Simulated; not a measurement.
# H3Br3, PBE: a self-consistent calculation at fixed positions

Program: an electronic-structure code (development build), plane waves with its own PAW datasets. The cell is a slab in vacuum. It was generated, and needn't be a real material.

## Input

Lengths are in Å, energies in eV and positions fractional. Keys for the starting density, mixing and convergence are left out.

```yaml
crystal:
  lattice:
    - [3.913462, 0.0, 0.0]
    - [-1.777079, -3.681987, 0.0]
    - [0.0, 0.0, 24.40876825]
  atoms:
    - { symbol: H, position: [0.933744, 0.121536, 0.32436987] }
    - { symbol: H, position: [0.58778, 0.42597, 0.46775065] }
    - { symbol: H, position: [0.273897, 0.787969, 0.60156688] }
    - { symbol: Br, position: [0.236971, 0.767024, 0.39802163] }
    - { symbol: Br, position: [0.918338, 0.082527, 0.53502939] }
    - { symbol: Br, position: [0.58564, 0.437279, 0.67563013] }
kpoints:
  mp_grid: { grid: [5, 5, 1], shift: [0.0, 0.5, 0.0] }
magnetization:
  spin_polarized: false
scf:
  occupations: { method: fermi_dirac }
hamiltonian:
  pseudopotentials: { kind: paw }
  xc: pbe
basis:
  ecutwfc: 420
efield:
  axis: 3
  dipole_correction: true
  amplitude: 0.192
```

## Result

- Free energy: -8389.0195 eV per cell, -1398.1699 eV per atom (its zero depends on the PAW datasets)
- Energy extrapolated to zero smearing: -8388.9302 eV per cell
- Valence electrons: 24
- k-points at the start of the run: 13
- Spin: not polarised

Electrons near each atom are the smooth valence density's integral over a sphere (radii in Å: H 0.66, Br 1.40). The spheres may overlap, only waves up to 11 Å⁻¹ are summed, and the values aren't ionic charges.

| Atom | Electrons |
|---|---|
| H 1 | 0.38 |
| H 2 | 0.34 |
| H 3 | 0.33 |
| Br 4 | 5.74 |
| Br 5 | 5.77 |
| Br 6 | 5.72 |

Long-wave Fourier components of the smooth valence density, as its integral over the cell times exp(-iG·r), in electrons:

| h k l | d, Å | Re | Im |
|---|---|---|---|
| 0 0 1 | 24.409 | -17.6 | 3.04 |
| 0 0 2 | 12.204 | 4.53 | -1.53 |
| 0 0 3 | 8.136 | 3.81 | -2.60 |
| 0 0 4 | 6.102 | -3.19 | 3.42 |
| 0 0 5 | 4.882 | -1.03 | 1.22 |
| 0 0 6 | 4.068 | 2.23 | -7.07 |
| 0 1 0 | 3.682 | 0.27 | 0.31 |
| 0 1 1 | 3.641 | 1.41 | -3.32 |
| 0 1 -1 | 3.641 | -4.91 | 2.29 |
| 0 1 2 | 3.525 | -0.13 | 2.10 |
| 0 1 -2 | 3.525 | 8.57 | -1.36 |
| 1 0 0 | 3.524 | 0.32 | 0.04 |
| 1 0 1 | 3.488 | -5.11 | -2.33 |
| 1 0 -1 | 3.488 | 1.92 | 2.97 |

This state isn't known to be the ground state.
